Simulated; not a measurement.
# Bi, PBEsol with spin-orbit coupling: a self-consistent calculation at fixed positions

Program: an electronic-structure code (development build), plane waves with its own PAW datasets. The cell is a known structure type with other elements put in, at an estimated volume. It was generated, and needn't be a real material.

## Input

Lengths are in Å, energies in eV and positions fractional. Keys for the starting density, mixing and convergence are left out.

```yaml
crystal:
  lattice:
    - [0.0, 2.514648, 2.514648]
    - [2.514648, 0.0, 2.514648]
    - [2.514648, 2.514648, 0.0]
  atoms:
    - { symbol: Bi, position: [0.0, 0.0, 0.0] }
kpoints:
  mp_grid: { grid: [6, 6, 6], shift: [0.0, 0.0, 0.0] }
magnetization:
  noncollinear: true
  spin_orbit: true
scf:
  occupations: { method: fermi_dirac, width: 0.0143 }
hamiltonian:
  pseudopotentials: { kind: paw_fr }
  xc: pbesol
basis:
  ecutwfc: 420
```

## Result

- Free energy: -12282.8120 eV per cell, -12282.8120 eV per atom (its zero depends on the PAW datasets)
- Energy extrapolated to zero smearing: -12282.8109 eV per cell
- Valence electrons: 15
- k-points at the start of the run: 16
- Spin: spinor wavefunctions, with every site's spin moment under 0.01 μB

Electrons near each atom are the smooth valence density's integral over a sphere (radii in Å: Bi 1.40). The spheres may overlap, only waves up to 11 Å⁻¹ are summed, and the values aren't ionic charges.

| Atom | Electrons |
|---|---|
| Bi 1 | 12.77 |

Long-wave Fourier components of the smooth valence density, as its integral over the cell times exp(-iG·r), in electrons:

| h k l | d, Å | Re | Im |
|---|---|---|---|
| 0 0 1 | 2.904 | 7.59 | 0.00 |
| 0 1 0 | 2.904 | 7.59 | 0.00 |
| 1 0 0 | 2.904 | 7.59 | 0.00 |
| 1 1 1 | 2.904 | 7.59 | 0.00 |
| 0 1 1 | 2.515 | 6.34 | 0.00 |
| 1 0 1 | 2.515 | 6.34 | 0.00 |
| 1 1 0 | 2.515 | 6.34 | 0.00 |
| 0 1 -1 | 1.778 | 3.45 | 0.00 |
| 1 0 -1 | 1.778 | 3.45 | 0.00 |
| 1 1 2 | 1.778 | 3.45 | 0.00 |
| 1 -1 0 | 1.778 | 3.45 | 0.00 |
| 1 2 1 | 1.778 | 3.45 | 0.00 |
| 2 1 1 | 1.778 | 3.45 | 0.00 |
| 0 1 2 | 1.516 | 2.26 | 0.00 |

This state isn't known to be the ground state.
